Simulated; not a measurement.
# NiMn, PBEsol with spin-orbit coupling: a self-consistent calculation at fixed positions

Program: an electronic-structure code (development build), plane waves with its own PAW datasets. The cell is a known structure type with other elements put in, at an estimated volume, with no exact symmetry. It was generated, and needn't be a real material.

## Input

Lengths are in Å, energies in eV and positions fractional. Keys for the starting density, mixing and convergence are left out.

```yaml
crystal:
  lattice:
    - [2.91099893, -0.0102308, -0.06266101]
    - [0.01697905, 2.86747173, 0.07595217]
    - [0.04481881, -0.04969518, 3.06634537]
  atoms:
    - { symbol: Ni, position: [0.971476321, 0.000784413, 0.027052912], spin: 1.73, spin_axis: [-0.74188, -0.41864, -0.52379] }
    - { symbol: Mn, position: [0.52198076, 0.499778719, 0.493408433], spin: 3.89, spin_axis: [0.6976, -0.5462, 0.4637] }
kpoints:
  mp_grid: { grid: [6, 6, 6], shift: [0.5, 0.0, 0.0] }
magnetization:
  noncollinear: true
  spin_orbit: true
scf:
  occupations: { method: fermi_dirac }
hamiltonian:
  pseudopotentials: { kind: paw_fr }
  xc: pbesol
basis:
  ecutwfc: 420
```

## Result

The moments were held by a constraint that the input above leaves out: spin_locking {"lock_directions": true}.

- Free energy: -9673.7126 eV per cell, -4836.8563 eV per atom (its zero depends on the PAW datasets)
- Energy extrapolated to zero smearing: -9673.6660 eV per cell
- Valence electrons: 33
- k-points at the start of the run: 216
- Spin: spinor wavefunctions
- Total spin moment of the cell: about (2.5, -2.0, 1.7) μB

Electrons near each atom are the smooth valence density's integral over a sphere (radii in Å: Ni 1.38, Mn 1.40). The spheres may overlap, only waves up to 11 Å⁻¹ are summed, and the values aren't ionic charges. The spin moments are the program's own, under a smooth weight round each atom that overlaps its neighbours', so an atom can show some of a neighbour's spin and they needn't add up to the total.

| Atom | Electrons | Spin moment (x, y, z), μB |
|---|---|---|
| Ni 1 | 17.77 | 0.07, -0.06, 0.05 |
| Mn 2 | 14.47 | 2.29, -1.80, 1.53 |

Long-wave Fourier components of the smooth valence density, as the integral over the cell of the density times exp(-iG·r), in electrons:

| h k l | d, Å | Re | Im |
|---|---|---|---|
| 0 0 1 | 3.067 | 3.07 | -2.78 |
| 1 0 0 | 2.912 | 3.13 | 3.81 |
| 0 1 0 | 2.868 | 3.25 | -0.08 |
| 1 0 -1 | 2.119 | 18.0 | 2.33 |
| 0 1 1 | 2.106 | 18.6 | -1.56 |
| 1 0 1 | 2.104 | 18.7 | -0.66 |
| 0 1 -1 | 2.084 | 18.4 | 1.46 |
| 1 1 0 | 2.045 | 18.0 | 0.80 |
| 1 -1 0 | 2.041 | 18.0 | 0.89 |
| 1 -1 -1 | 1.709 | 2.27 | 4.25 |
| 1 1 1 | 1.704 | 2.76 | 0.64 |
| 1 1 -1 | 1.700 | 2.30 | 4.12 |
| 1 -1 1 | 1.690 | 2.75 | 0.73 |
| 0 0 2 | 1.533 | 12.9 | -2.23 |
